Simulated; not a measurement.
# In2Br2, PBE0: a self-consistent calculation at fixed positions

Program: an electronic-structure code (development build), plane waves with its own PAW datasets. The cell is strained, with displaced atoms. It was generated, and needn't be a real material.

## Input

Lengths are in Å, energies in eV and positions fractional. Keys for the starting density, mixing and convergence are left out.

```yaml
crystal:
  lattice:
    - [4.491295, 0.000615, -0.000472]
    - [2.244793, -6.241945, 0.002886]
    - [0.0005, 0.002384, -4.765675]
  atoms:
    - { symbol: In, position: [0.3955, 0.218338, 0.731836] }
    - { symbol: In, position: [0.67227, 0.74984, 0.254923] }
    - { symbol: Br, position: [0.18274, 0.684701, 0.758599] }
    - { symbol: Br, position: [0.864638, 0.318701, 0.251641] }
kpoints:
  mp_grid: { grid: [3, 2, 2], shift: [0, 0, 0] }
magnetization:
  spin_polarized: false
scf:
  occupations: { method: fermi_dirac, width: 0.024 }
hamiltonian:
  pseudopotentials: { kind: paw }
  xc: pbe0
basis:
  ecutwfc: 420
```

## Result

The hybrid ran on the mesh above. Its free energy and density were then corrected to a 4×3×4 mesh, by adding the change that a PBE run showed between the two meshes.

- Free energy: -16774.5485 eV per cell, -4193.6371 eV per atom (its zero depends on the PAW datasets)
- Valence electrons: 40
- k-points at the start of the run: 8
- Spin: not polarised

Electrons near each atom are the smooth valence density's integral over a sphere (radii in Å: In 1.40, Br 1.40). The spheres may overlap, only waves up to 11 Å⁻¹ are summed, and the values aren't ionic charges.

| Atom | Electrons |
|---|---|
| In 1 | 11.22 |
| In 2 | 11.27 |
| Br 3 | 6.07 |
| Br 4 | 6.10 |

Long-wave Fourier components of the smooth valence density, as the integral over the cell of the density times exp(-iG·r), in electrons:

| h k l | d, Å | Re | Im |
|---|---|---|---|
| 0 1 0 | 6.242 | -2.44 | 0.31 |
| 0 0 1 | 4.766 | -1.23 | -0.08 |
| 1 0 0 | 4.226 | -7.21 | 1.87 |
| 1 1 0 | 4.226 | -10.7 | 0.99 |
| 0 1 -1 | 3.790 | -10.5 | -0.86 |
| 0 1 1 | 3.786 | 9.91 | 2.76 |
| 1 0 1 | 3.163 | 17.9 | -3.13 |
| 1 1 -1 | 3.162 | 15.1 | -2.21 |
| 1 1 1 | 3.162 | -13.1 | 1.59 |
| 1 0 -1 | 3.161 | -16.1 | 3.42 |
| 0 2 0 | 3.121 | -18.9 | -2.88 |
| 1 -1 0 | 3.053 | 4.23 | -2.43 |
| 1 2 0 | 3.052 | 1.49 | 0.90 |
| 0 2 -1 | 2.612 | -4.98 | -0.30 |

This state isn't known to be the ground state.
